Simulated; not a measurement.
# Hf4Si4Se4, a composed functional: a self-consistent calculation at fixed positions

Program: an electronic-structure code (development build), plane waves with its own PAW datasets. The cell is strained, with displaced atoms. It was generated, and needn't be a real material.

## Input

Lengths are in Å, energies in eV and positions fractional. Keys for the starting density, mixing and convergence are left out.

```yaml
crystal:
  lattice:
    - [7.50407, -0.060221, 0.131991]
    - [-0.030111, 3.616859, -0.032669]
    - [3.903298, -0.104988, 8.351091]
  atoms:
    - { symbol: Hf, position: [0.383676, 0.491272, 0.254568] }
    - { symbol: Hf, position: [0.886761, 0.537468, 0.266787] }
    - { symbol: Hf, position: [0.385757, 0.006669, 0.735701] }
    - { symbol: Hf, position: [0.870163, 0.002923, 0.74198] }
    - { symbol: Si, position: [0.994287, 0.99112, 0.004544] }
    - { symbol: Si, position: [0.500173, 0.004392, 0.996866] }
    - { symbol: Si, position: [0.243504, 0.499189, 0.006553] }
    - { symbol: Si, position: [0.739984, 0.515454, 0.013497] }
    - { symbol: Se, position: [0.178904, 0.48915, 0.629254] }
    - { symbol: Se, position: [0.705107, 0.514769, 0.614915] }
    - { symbol: Se, position: [0.059287, 0.973671, 0.383616] }
    - { symbol: Se, position: [0.579697, 0.996705, 0.375169] }
kpoints:
  mp_grid: { grid: [3, 5, 2], shift: [0.0, 0.5, 0.0] }
magnetization:
  spin_polarized: false
scf:
  occupations: { method: fermi_dirac }
  lower_state_search: "off"
hamiltonian:
  pseudopotentials: { kind: paw }
  xc: { exchange: slater, correlation: lda }
basis:
  ecutwfc: 420
```

## Result

- Free energy: -85886.8545 eV per cell, -7157.2379 eV per atom (its zero depends on the PAW datasets)
- Energy extrapolated to zero smearing: -85886.8213 eV per cell
- Valence electrons: 184
- k-points at the start of the run: 16
- Spin: not polarised

Electrons near each atom are the smooth valence density's integral over a sphere (radii in Å: Hf 1.40, Si 1.40, Se 1.40). The spheres may overlap, only waves up to 11 Å⁻¹ are summed, and the values aren't ionic charges.

| Atom | Electrons |
|---|---|
| Hf 1 | 23.99 |
| Hf 2 | 24.10 |
| Hf 3 | 23.91 |
| Hf 4 | 24.01 |
| Si 5 | 3.43 |
| Si 6 | 3.50 |
| Si 7 | 3.46 |
| Si 8 | 3.49 |
| Se 9 | 15.15 |
| Se 10 | 15.21 |
| Se 11 | 15.22 |
| Se 12 | 15.16 |

Long-wave Fourier components of the smooth valence density, as its integral over the cell times exp(-iG·r), in electrons:

| h k l | d, Å | Re | Im |
|---|---|---|---|
| 0 0 1 | 8.280 | -36.6 | -0.26 |
| 1 0 1 | 6.925 | -3.34 | -3.07 |
| 1 0 0 | 6.742 | 1.67 | 3.99 |
| 1 0 2 | 4.523 | -1.97 | 2.96 |
| 1 0 -1 | 4.372 | -2.44 | -2.71 |
| 0 0 2 | 4.140 | -70.8 | -0.77 |
| 2 0 1 | 3.750 | -0.55 | -7.15 |
| 0 1 0 | 3.616 | 0.42 | 5.06 |
| 2 0 2 | 3.462 | -3.36 | -42.7 |
| 2 0 0 | 3.371 | 3.88 | 40.7 |
| 0 1 -1 | 3.336 | -6.03 | -43.7 |
| 0 1 1 | 3.293 | 5.46 | 39.3 |
| 1 -1 1 | 3.235 | -4.05 | -1.86 |
| 1 -1 0 | 3.196 | 2.64 | -2.67 |

This state isn't known to be the ground state.
